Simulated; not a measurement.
# Nd2NO3Al, r2SCAN +U: a self-consistent calculation at fixed positions

Program: an electronic-structure code (development build), plane waves with its own PAW datasets. The cell is strained, with displaced atoms. It was generated, and needn't be a real material.

## Input

Lengths are in Å, energies in eV and positions fractional. Keys for the starting density, mixing and convergence are left out.

```yaml
crystal:
  lattice:
    - [-0.054247, 3.539503, -0.107619]
    - [3.659734, -0.054247, 0.053924]
    - [1.71155, 1.924629, -5.931449]
  atoms:
    - { symbol: Nd, position: [0.622416, 0.6243, 0.690876], spin: 3.0 }
    - { symbol: "N", position: [0.161708, 0.189479, 0.642461] }
    - { symbol: O, position: [0.477563, 0.989145, 0.986195] }
    - { symbol: O, position: [0.997135, 0.481472, 0.954375] }
    - { symbol: Al, position: [0.023261, 0.061372, 0.997129] }
    - { symbol: O, position: [0.8194, 0.896507, 0.353038] }
    - { symbol: Nd, position: [0.326975, 0.351216, 0.284487], spin: 3.0 }
kpoints:
  mp_grid: { grid: [5, 5, 3], shift: [0.0, 0.5, 0.5] }
magnetization:
  spin_polarized: true
scf:
  occupations: { method: fermi_dirac }
hamiltonian:
  pseudopotentials: { kind: paw }
  xc: r2scan
  hubbard:
    projectors: all-electron-ortho-atomic
    sites: [{ species: Nd, l: f, u_eff: 4.75 }]
basis:
  ecutwfc: 500
```

## Result

- Free energy: -17329.3805 eV per cell, -2475.6258 eV per atom (its zero depends on the PAW datasets)
- Energy extrapolated to zero smearing: -17329.3805 eV per cell
- Valence electrons: 54
- k-points at the start of the run: 38
- Spin: collinear
- Total spin moment of the cell: about 6.0 μB

Electrons near each atom are the smooth valence density's integral over a sphere (radii in Å: Nd 1.40, N 1.02, O 0.95, Al 1.40). The spheres may overlap, only waves up to 11 Å⁻¹ are summed, and the values aren't ionic charges. The spin moments are the program's own, from other spheres that don't overlap.

| Atom | Electrons | Spin moment, μB |
|---|---|---|
| Nd 1 | 11.90 | 2.78 |
| N 2 | 5.05 | -0.07 |
| O 3 | 5.98 | -0.01 |
| O 4 | 6.04 | -0.01 |
| Al 5 | 5.63 | 0.00 |
| O 6 | 5.86 | -0.02 |
| Nd 7 | 11.83 | 2.83 |

Long-wave Fourier components of the smooth valence density, as its integral over the cell times exp(-iG·r), in electrons:

| h k l | d, Å | Re | Im |
|---|---|---|---|
| 0 0 1 | 5.894 | 0.19 | 0.93 |
| 0 1 0 | 3.522 | -4.06 | -2.17 |
| 0 1 1 | 3.465 | -5.19 | -4.24 |
| 1 0 1 | 3.442 | -4.60 | -2.48 |
| 1 0 0 | 3.330 | -3.99 | -1.13 |
| 0 0 2 | 2.947 | -3.72 | 2.38 |
| 0 1 -1 | 2.716 | 3.54 | 2.60 |
| 1 0 2 | 2.710 | 2.77 | 3.92 |
| 0 1 2 | 2.640 | 4.91 | 2.61 |
| 1 -1 0 | 2.579 | 9.26 | 3.50 |
| 1 0 -1 | 2.552 | 2.88 | -1.07 |
| 1 1 1 | 2.505 | 8.86 | -1.49 |
| 1 -1 1 | 2.420 | -12.5 | -3.55 |
| 1 1 2 | 2.325 | -14.4 | -4.88 |

This state isn't known to be the ground state. An open f shell has many self-consistent states, and a run often ends in a higher one.
